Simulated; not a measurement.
# Zn8Cl4N4, PBE: a self-consistent calculation at fixed positions

Program: an electronic-structure code (development build), plane waves with its own PAW datasets. The cell is disordered. It was generated, and needn't be a real material.

## Input

Lengths are in Å, energies in eV and positions fractional. Keys for the starting density, mixing and convergence are left out.

```yaml
crystal:
  lattice:
    - [5.903466, 1.093201, 0.064617]
    - [-0.385181, 6.284432, -0.228122]
    - [0.544681, -0.279249, 8.215131]
  atoms:
    - { symbol: Zn, position: [0.016796, 0.066288, 0.544426] }
    - { symbol: Zn, position: [0.027997, 0.647872, 0.263037] }
    - { symbol: Zn, position: [0.725897, 0.412693, 0.071348] }
    - { symbol: Zn, position: [0.127396, 0.509491, 0.583661] }
    - { symbol: Zn, position: [0.450237, 0.263216, 0.337187] }
    - { symbol: Zn, position: [0.803746, 0.839418, 0.975418] }
    - { symbol: Zn, position: [0.204795, 0.509119, 0.928761] }
    - { symbol: Zn, position: [0.651382, 0.366355, 0.721987] }
    - { symbol: Cl, position: [0.994636, 0.089388, 0.208755] }
    - { symbol: Cl, position: [0.720771, 0.779471, 0.647415] }
    - { symbol: Cl, position: [0.449931, 0.784606, 0.203099] }
    - { symbol: Cl, position: [0.398088, 0.113282, 0.015928] }
    - { symbol: "N", position: [0.174982, 0.844092, 0.768946] }
    - { symbol: "N", position: [0.704708, 0.924425, 0.386028] }
    - { symbol: "N", position: [0.996112, 0.153027, 0.872563] }
    - { symbol: "N", position: [0.328748, 0.135769, 0.73127] }
kpoints:
  mp_grid: { grid: [3, 3, 3], shift: [0.5, 0.0, 0.5] }
magnetization:
  spin_polarized: false
scf:
  occupations: { method: fermi_dirac }
  lower_state_search: "off"
hamiltonian:
  pseudopotentials: { kind: paw }
  xc: pbe
basis:
  ecutwfc: 420
```

## Result

- Free energy: -32388.9606 eV per cell, -2024.3100 eV per atom (its zero depends on the PAW datasets)
- Energy extrapolated to zero smearing: -32388.7950 eV per cell
- Valence electrons: 144
- k-points at the start of the run: 14
- Spin: not polarised

Electrons near each atom are the smooth valence density's integral over a sphere (radii in Å: Zn 1.40, Cl 1.28, N 1.02). The spheres may overlap, only waves up to 11 Å⁻¹ are summed, and the values aren't ionic charges.

| Atom | Electrons |
|---|---|
| Zn 1 | 10.78 |
| Zn 2 | 10.85 |
| Zn 3 | 10.85 |
| Zn 4 | 10.81 |
| Zn 5 | 10.79 |
| Zn 6 | 10.77 |
| Zn 7 | 10.80 |
| Zn 8 | 10.80 |
| Cl 9 | 6.11 |
| Cl 10 | 6.08 |
| Cl 11 | 6.11 |
| Cl 12 | 6.11 |
| N 13 | 4.23 |
| N 14 | 4.25 |
| N 15 | 4.25 |
| N 16 | 4.21 |

Long-wave Fourier components of the smooth valence density, as its integral over the cell times exp(-iG·r), in electrons:

| h k l | d, Å | Re | Im |
|---|---|---|---|
| 0 0 1 | 8.189 | 7.80 | 2.65 |
| 0 1 0 | 6.232 | -5.57 | -6.40 |
| 1 0 0 | 5.941 | 14.8 | 2.19 |
| 0 1 -1 | 5.171 | -11.1 | 7.62 |
| 1 0 1 | 5.001 | -2.88 | 11.9 |
| 0 1 1 | 4.772 | -0.92 | 1.84 |
| 1 0 -1 | 4.637 | -8.02 | 3.27 |
| 1 1 0 | 4.602 | -2.43 | 20.9 |
| 0 0 2 | 4.095 | -0.96 | -6.40 |
| 1 -1 0 | 4.051 | 6.32 | -9.06 |
| 1 1 1 | 4.012 | 4.58 | 2.08 |
| 1 1 -1 | 4.012 | -6.56 | -9.92 |
| 1 -1 1 | 3.798 | -8.41 | 1.08 |
| 0 1 -2 | 3.561 | 1.88 | -6.22 |

This state isn't known to be the ground state.
